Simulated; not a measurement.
# Tb4N4, a composed functional: a self-consistent calculation at fixed positions

Program: an electronic-structure code (development build), plane waves with its own PAW datasets. The cell is a slab in vacuum. It was generated, and needn't be a real material.

## Input

Lengths are in Å, energies in eV and positions fractional. Keys for the starting density, mixing and convergence are left out.

```yaml
crystal:
  lattice:
    - [3.476181, 0.0, 0.0]
    - [1.7484, 3.023485, 0.0]
    - [0.0, 0.0, 27.07164693]
  atoms:
    - { symbol: Tb, position: [0.305264, 0.221741, 0.37736072] }
    - { symbol: Tb, position: [0.549934, 0.59359, 0.47209881] }
    - { symbol: Tb, position: [0.865831, 0.960255, 0.58209542] }
    - { symbol: Tb, position: [0.230264, 0.311596, 0.68601836] }
    - { symbol: "N", position: [0.619752, 0.584592, 0.31398164] }
    - { symbol: "N", position: [0.894292, 0.986848, 0.42328309] }
    - { symbol: "N", position: [0.244907, 0.271633, 0.52892878] }
    - { symbol: "N", position: [0.585355, 0.579258, 0.6330866] }
kpoints:
  mp_grid: { grid: [6, 6, 1], shift: [0.5, 0.0, 0.0] }
magnetization:
  spin_polarized: false
scf:
  occupations: { method: fermi_dirac }
  lower_state_search: "off"
hamiltonian:
  pseudopotentials: { kind: paw }
  xc:
    exchange: { pbe: { weight: 1.0, kappa: 0.818, mu: 0.1676 } }
    correlation: lyp
efield:
  axis: 3
  dipole_correction: true
basis:
  ecutwfc: 420
```

## Result

- Free energy: -40998.3384 eV per cell, -5124.7923 eV per atom (its zero depends on the PAW datasets)
- Energy extrapolated to zero smearing: -40996.9322 eV per cell
- Valence electrons: 96
- k-points at the start of the run: 18
- Spin: not polarised

Electrons near each atom are the smooth valence density's integral over a sphere (radii in Å: Tb 1.40, N 1.02). The spheres may overlap, only waves up to 11 Å⁻¹ are summed, and the values aren't ionic charges.

| Atom | Electrons |
|---|---|
| Tb 1 | 17.04 |
| Tb 2 | 17.05 |
| Tb 3 | 17.01 |
| Tb 4 | 16.98 |
| N 5 | 4.27 |
| N 6 | 4.93 |
| N 7 | 4.75 |
| N 8 | 4.81 |

Long-wave Fourier components of the smooth valence density, as its integral over the cell times exp(-iG·r), in electrons:

| h k l | d, Å | Re | Im |
|---|---|---|---|
| 0 0 1 | 27.072 | -70.4 | 7.90 |
| 0 0 2 | 13.536 | 18.0 | -3.48 |
| 0 0 3 | 9.024 | 16.4 | -8.12 |
| 0 0 4 | 6.768 | -15.4 | 11.4 |
| 0 0 5 | 5.414 | -0.19 | -1.80 |
| 0 0 6 | 4.512 | 4.53 | -8.21 |
| 0 0 7 | 3.867 | 3.69 | 4.15 |
| 0 0 8 | 3.384 | -7.57 | 13.0 |
| 0 1 0 | 3.023 | -3.65 | -12.8 |
| 1 1 0 | 3.018 | -8.30 | 2.78 |
| 1 0 0 | 3.009 | -8.42 | -7.46 |
| 0 0 9 | 3.008 | -1.05 | -27.9 |
| 0 1 1 | 3.005 | 3.24 | 5.37 |
| 0 1 -1 | 3.005 | -2.21 | 4.62 |

This state isn't known to be the ground state.
